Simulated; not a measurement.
# B2Pd, a composed functional: a self-consistent calculation at fixed positions

Program: an electronic-structure code (development build), plane waves with its own PAW datasets. The cell is a known structure type with other elements put in, at an estimated volume. It was generated, and needn't be a real material.

## Input

Lengths are in Å, energies in eV and positions fractional. Keys for the starting density, mixing and convergence are left out.

```yaml
crystal:
  lattice:
    - [3.01073479, 0.0, 0.0]
    - [-1.50536689, 2.60737329, 0.0]
    - [0.0, 0.0, 3.37509165]
  atoms:
    - { symbol: B, position: [0.3333, 0.6667, 0.5] }
    - { symbol: B, position: [0.6666, 0.3333, 0.5] }
    - { symbol: Pd, position: [0.0, 0.0, 0.0] }
kpoints:
  mp_grid: { grid: [7, 7, 5], shift: [0.0, 0.0, 0.0] }
magnetization:
  spin_polarized: false
scf:
  occupations: { method: fermi_dirac, width: 0.1271 }
  lower_state_search: "off"
hamiltonian:
  pseudopotentials: { kind: paw }
  xc: { exchange: pbe, correlation: pbe }
basis:
  ecutwfc: 420
```

## Result

- Free energy: -7283.6656 eV per cell, -2427.8885 eV per atom (its zero depends on the PAW datasets)
- Energy extrapolated to zero smearing: -7283.6200 eV per cell
- Valence electrons: 24
- k-points at the start of the run: 48
- Spin: not polarised

Electrons near each atom are the smooth valence density's integral over a sphere (radii in Å: B 1.15, Pd 1.40). The spheres may overlap, only waves up to 11 Å⁻¹ are summed, and the values aren't ionic charges.

| Atom | Electrons |
|---|---|
| B 1 | 3.33 |
| B 2 | 3.33 |
| Pd 3 | 17.56 |

Long-wave Fourier components of the smooth valence density, as its integral over the cell times exp(-iG·r), in electrons:

| h k l | d, Å | Re | Im |
|---|---|---|---|
| 0 0 1 | 3.375 | 9.31 | 0.00 |
| 0 1 0 | 2.607 | 9.17 | 0.00 |
| 1 0 0 | 2.607 | 9.17 | 0.00 |
| 1 -1 0 | 2.607 | 9.17 | 0.00 |
| 0 1 1 | 2.063 | 8.34 | 0.00 |
| 0 1 -1 | 2.063 | 8.34 | 0.00 |
| 1 0 1 | 2.063 | 8.34 | 0.00 |
| 1 0 -1 | 2.063 | 8.34 | 0.00 |
| 1 -1 1 | 2.063 | 8.34 | 0.00 |
| 1 -1 -1 | 2.063 | 8.34 | 0.00 |
| 0 0 2 | 1.688 | 6.18 | 0.00 |
| 1 1 0 | 1.505 | 4.26 | 0.00 |
| 1 -2 0 | 1.505 | 4.26 | 0.00 |
| 2 -1 0 | 1.505 | 4.26 | 0.00 |

This state isn't known to be the ground state.
